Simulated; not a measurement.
# Cl6Fe2Nb2, a composed functional: a self-consistent calculation at fixed positions

Program: an electronic-structure code (development build), plane waves with its own PAW datasets. The cell is a known structure type with other elements put in, at an estimated volume. It was generated, and needn't be a real material.

## Input

Lengths are in Å, energies in eV and positions fractional. Keys for the starting density, mixing and convergence are left out.

```yaml
crystal:
  lattice:
    - [3.289869, 5.698216, 0.0]
    - [-3.289869, 5.698216, 0.0]
    - [0.0, 0.0, 5.482962]
  atoms:
    - { symbol: Cl, position: [0.159, 0.159, 0.25] }
    - { symbol: Cl, position: [0.841, 0.318, 0.75] }
    - { symbol: Cl, position: [0.682, 0.159, 0.25] }
    - { symbol: Cl, position: [0.841, 0.841, 0.75] }
    - { symbol: Cl, position: [0.159, 0.682, 0.25] }
    - { symbol: Cl, position: [0.318, 0.841, 0.75] }
    - { symbol: Fe, position: [0.3333, 0.3334, 0.75] }
    - { symbol: Fe, position: [0.6666, 0.6667, 0.25] }
    - { symbol: Nb, position: [0.0, 0.0, 0.0] }
    - { symbol: Nb, position: [0.0, 0.0, 0.5] }
kpoints:
  mp_grid: { grid: [3, 3, 4], shift: [0.0, 0.0, 0.5] }
magnetization:
  spin_polarized: false
scf:
  occupations: { method: gaussian, width: 0.029 }
  lower_state_search: "off"
hamiltonian:
  pseudopotentials: { kind: paw }
  xc: { exchange: r2scan, correlation: pbesol }
basis:
  ecutwfc: 500
```

## Result

- Free energy: -24633.3018 eV per cell, -2463.3302 eV per atom (its zero depends on the PAW datasets)
- Energy extrapolated to zero smearing: -24633.2917 eV per cell
- Valence electrons: 100
- k-points at the start of the run: 8
- Spin: not polarised

Electrons near each atom are the smooth valence density's integral over a sphere (radii in Å: Cl 1.28, Fe 1.40, Nb 1.40). The spheres may overlap, only waves up to 11 Å⁻¹ are summed, and the values aren't ionic charges.

| Atom | Electrons |
|---|---|
| Cl 1 | 6.52 |
| Cl 2 | 6.52 |
| Cl 3 | 6.52 |
| Cl 4 | 6.52 |
| Cl 5 | 6.52 |
| Cl 6 | 6.52 |
| Fe 7 | 14.82 |
| Fe 8 | 14.82 |
| Nb 9 | 12.29 |
| Nb 10 | 12.29 |

Long-wave Fourier components of the smooth valence density, as its integral over the cell times exp(-iG·r), in electrons:

| h k l | d, Å | Re | Im |
|---|---|---|---|
| 0 1 0 | 5.698 | 14.5 | 0.00 |
| 1 0 0 | 5.698 | 14.5 | 0.00 |
| 1 1 0 | 5.698 | 14.5 | 0.00 |
| 0 1 1 | 3.951 | 15.2 | -0.02 |
| 0 1 -1 | 3.951 | -15.2 | 0.02 |
| 1 0 1 | 3.951 | 15.2 | 0.02 |
| 1 0 -1 | 3.951 | -15.2 | -0.02 |
| 1 1 1 | 3.951 | -15.2 | 0.00 |
| 1 1 -1 | 3.951 | 15.2 | 0.00 |
| 1 -1 0 | 3.290 | 31.2 | 0.03 |
| 1 2 0 | 3.290 | 31.3 | -0.01 |
| 2 1 0 | 3.290 | 31.3 | 0.01 |
| 0 2 0 | 2.849 | -7.58 | 0.04 |
| 2 0 0 | 2.849 | -7.58 | -0.04 |

This state isn't known to be the ground state.
